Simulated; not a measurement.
# GeN, r2SCAN: a self-consistent calculation at fixed positions

Program: an electronic-structure code (development build), plane waves with its own PAW datasets. The cell is a known structure type with other elements put in, then strained and with its atoms displaced. It was generated, and needn't be a real material.

## Input

Lengths are in Å, energies in eV and positions fractional. Keys for the starting density, mixing and convergence are left out.

```yaml
crystal:
  lattice:
    - [-0.01204, 2.234038, 2.235109]
    - [2.226989, -0.015029, 2.238098]
    - [2.201696, 2.211735, 0.010264]
  atoms:
    - { symbol: Ge, position: [0.974762, 0.024955, 0.954341] }
    - { symbol: "N", position: [0.49285, 0.494694, 0.561585] }
kpoints:
  mp_grid: { grid: [7, 7, 7], shift: [0.0, 0.5, 0.5] }
magnetization:
  spin_polarized: false
scf:
  occupations: { method: fermi_dirac }
  lower_state_search: "off"
hamiltonian:
  pseudopotentials: { kind: paw }
  xc: r2scan
basis:
  ecutwfc: 500
```

## Result

- Free energy: -4686.2953 eV per cell, -2343.1477 eV per atom (its zero depends on the PAW datasets)
- Energy extrapolated to zero smearing: -4686.2796 eV per cell
- Valence electrons: 19
- k-points at the start of the run: 172
- Spin: not polarised

Electrons near each atom are the smooth valence density's integral over a sphere (radii in Å: Ge 1.40, N 1.02). The spheres may overlap, only waves up to 11 Å⁻¹ are summed, and the values aren't ionic charges.

| Atom | Electrons |
|---|---|
| Ge 1 | 13.34 |
| N 2 | 4.87 |

Long-wave Fourier components of the smooth valence density, as its integral over the cell times exp(-iG·r), in electrons:

| h k l | d, Å | Re | Im |
|---|---|---|---|
| 0 1 0 | 2.589 | 5.70 | -1.46 |
| 1 0 0 | 2.584 | 5.69 | 1.25 |
| 1 1 1 | 2.565 | 5.58 | 3.34 |
| 0 0 1 | 2.550 | 5.66 | 3.52 |
| 1 1 0 | 2.231 | 10.5 | 0.21 |
| 1 0 1 | 2.230 | 9.53 | 2.53 |
| 0 1 1 | 2.220 | 10.2 | 0.14 |
| 1 -1 0 | 1.587 | 6.84 | 1.86 |
| 2 1 1 | 1.580 | 6.48 | 2.27 |
| 1 2 1 | 1.579 | 7.01 | 0.47 |
| 0 1 -1 | 1.575 | 6.40 | -2.08 |
| 1 0 -1 | 1.569 | 6.90 | -0.28 |
| 1 1 2 | 1.560 | 5.77 | 2.49 |
| 2 0 1 | 1.351 | 3.50 | 3.00 |

This state isn't known to be the ground state.
